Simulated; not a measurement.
# NC2H7, a composed functional: a self-consistent calculation at fixed positions

Program: an electronic-structure code (development build), plane waves with its own PAW datasets. The system is an isolated atom, molecule or cluster in a periodic box.

## Input

Lengths are in Å, energies in eV and positions fractional. Keys for the starting density, mixing and convergence are left out.

```yaml
crystal:
  lattice:
    - [15.058803, 0.0, 0.0]
    - [0.0, 14.277272, 0.0]
    - [0.0, 0.0, 14.484977]
  atoms:
    - { symbol: "N", position: [0.423588949, 0.524864352, 0.569542508] }
    - { symbol: C, position: [0.516448033, 0.476183308, 0.547707573] }
    - { symbol: C, position: [0.543621855, 0.517329599, 0.449615318] }
    - { symbol: H, position: [0.382772138, 0.496497544, 0.520067611] }
    - { symbol: H, position: [0.427336577, 0.590330348, 0.576477405] }
    - { symbol: H, position: [0.561822289, 0.499573624, 0.602064255] }
    - { symbol: H, position: [0.513347786, 0.403724901, 0.550088412] }
    - { symbol: H, position: [0.547533392, 0.596275099, 0.461288666] }
    - { symbol: H, position: [0.513755311, 0.4919272, 0.397935745] }
    - { symbol: H, position: [0.617227862, 0.508084434, 0.445491559] }
kpoints:
  mp_grid: { grid: [1, 1, 1], shift: [0.0, 0.0, 0.0] }
magnetization:
  spin_polarized: false
scf:
  occupations: { method: gaussian, width: 0.1138 }
  lower_state_search: "off"
hamiltonian:
  pseudopotentials: { kind: paw }
  xc: { exchange: r2scan, correlation: pbe }
basis:
  ecutwfc: 500
```

## Result

- Free energy: -1001.0294 eV per cell, -100.1029 eV per atom (its zero depends on the PAW datasets)
- Energy extrapolated to zero smearing: -1001.0294 eV per cell
- Valence electrons: 20
- k-points at the start of the run: 1
- Spin: not polarised

Electrons near each atom are the smooth valence density's integral over a sphere (radii in Å: N 1.02, C 1.06, H 0.66). The spheres may overlap, only waves up to 11 Å⁻¹ are summed, and the values aren't ionic charges.

| Atom | Electrons |
|---|---|
| N 1 | 5.44 |
| C 2 | 4.50 |
| C 3 | 4.66 |
| H 4 | 0.95 |
| H 5 | 1.12 |
| H 6 | 0.89 |
| H 7 | 0.96 |
| H 8 | 0.83 |
| H 9 | 1.08 |
| H 10 | 0.86 |

Long-wave Fourier components of the smooth valence density, as its integral over the cell times exp(-iG·r), in electrons:

| h k l | d, Å | Re | Im |
|---|---|---|---|
| 1 0 0 | 15.059 | -18.2 | -0.47 |
| 0 0 1 | 14.485 | -18.1 | 2.41 |
| 0 1 0 | 14.277 | -19.0 | 1.10 |
| 1 0 1 | 10.439 | 18.0 | -1.75 |
| 1 0 -1 | 10.439 | 14.8 | 2.50 |
| 1 1 0 | 10.361 | 17.6 | -0.45 |
| 1 -1 0 | 10.361 | 16.9 | 1.36 |
| 0 1 1 | 10.168 | 17.2 | -3.25 |
| 0 1 -1 | 10.168 | 17.1 | 1.30 |
| 1 1 1 | 8.427 | -17.5 | 2.78 |
| 1 1 -1 | 8.427 | -14.2 | -1.91 |
| 1 -1 1 | 8.427 | -16.7 | 0.49 |
| 1 -1 -1 | 8.427 | -13.8 | -2.83 |
| 2 0 0 | 7.529 | 13.4 | 0.49 |

This state isn't known to be the ground state.
